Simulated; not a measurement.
# H4Y8N4, a composed functional: a self-consistent calculation at fixed positions

Program: an electronic-structure code (development build), plane waves with its own PAW datasets. The cell is a known structure type with other elements put in, at an estimated volume. It was generated, and needn't be a real material.

## Input

Lengths are in Å, energies in eV and positions fractional. Keys for the starting density, mixing and convergence are left out.

```yaml
crystal:
  lattice:
    - [0.0, 5.145411, 5.145411]
    - [5.145411, 0.0, 5.145411]
    - [5.145411, 5.145411, 0.0]
  atoms:
    - { symbol: H, position: [0.0, 0.0, 0.0] }
    - { symbol: H, position: [0.5, 0.0, 0.0] }
    - { symbol: H, position: [0.0, 0.0, 0.5] }
    - { symbol: H, position: [0.0, 0.5, 0.0] }
    - { symbol: "Y", position: [0.25, 0.25, 0.25] }
    - { symbol: "Y", position: [0.25, 0.75, 0.75] }
    - { symbol: "Y", position: [0.25, 0.25, 0.75] }
    - { symbol: "Y", position: [0.75, 0.25, 0.75] }
    - { symbol: "Y", position: [0.75, 0.25, 0.25] }
    - { symbol: "Y", position: [0.75, 0.75, 0.75] }
    - { symbol: "Y", position: [0.25, 0.75, 0.25] }
    - { symbol: "Y", position: [0.75, 0.75, 0.25] }
    - { symbol: "N", position: [0.5, 0.5, 0.5] }
    - { symbol: "N", position: [0.0, 0.5, 0.5] }
    - { symbol: "N", position: [0.5, 0.5, 0.0] }
    - { symbol: "N", position: [0.5, 0.0, 0.5] }
kpoints:
  mp_grid: { grid: [3, 3, 3], shift: [0.0, 0.0, 0.0] }
magnetization:
  spin_polarized: false
scf:
  occupations: { method: fermi_dirac }
  lower_state_search: "off"
hamiltonian:
  pseudopotentials: { kind: paw }
  xc: { exchange: { b88: 0.84, slater: 0.16 }, correlation: pbesol }
basis:
  ecutwfc: 420
```

## Result

- Free energy: -32363.1452 eV per cell, -2022.6966 eV per atom (its zero depends on the PAW datasets)
- Energy extrapolated to zero smearing: -32363.0188 eV per cell
- Valence electrons: 112
- k-points at the start of the run: 4
- Spin: not polarised

Electrons near each atom are the smooth valence density's integral over a sphere (radii in Å: H 0.66, Y 1.40, N 1.02). The spheres may overlap, only waves up to 11 Å⁻¹ are summed, and the values aren't ionic charges.

| Atom | Electrons |
|---|---|
| H 1 | 0.61 |
| H 2 | 0.61 |
| H 3 | 0.61 |
| H 4 | 0.61 |
| Y 5 | 8.87 |
| Y 6 | 8.87 |
| Y 7 | 8.87 |
| Y 8 | 8.87 |
| Y 9 | 8.87 |
| Y 10 | 8.87 |
| Y 11 | 8.87 |
| Y 12 | 8.87 |
| N 13 | 4.65 |
| N 14 | 4.65 |
| N 15 | 4.65 |
| N 16 | 4.65 |

Long-wave Fourier components of the smooth valence density, as its integral over the cell times exp(-iG·r), in electrons:

| h k l | d, Å | Re | Im |
|---|---|---|---|
| 0 0 1 | 5.941 | -7.49 | 0.00 |
| 0 1 0 | 5.941 | -7.49 | 0.00 |
| 1 0 0 | 5.941 | -7.49 | 0.00 |
| 1 1 1 | 5.941 | 7.49 | 0.00 |
| 0 1 -1 | 3.638 | 0.18 | 0.00 |
| 1 0 -1 | 3.638 | 0.18 | 0.00 |
| 1 1 2 | 3.638 | -0.18 | 0.00 |
| 1 2 1 | 3.638 | -0.18 | 0.00 |
| 1 -1 0 | 3.638 | 0.18 | 0.00 |
| 2 1 1 | 3.638 | -0.18 | 0.00 |
| 0 1 2 | 3.103 | -5.85 | 0.00 |
| 0 2 1 | 3.103 | -5.85 | 0.00 |
| 1 0 2 | 3.103 | -5.85 | 0.00 |
| 1 1 -1 | 3.103 | 5.85 | 0.00 |

This state isn't known to be the ground state.
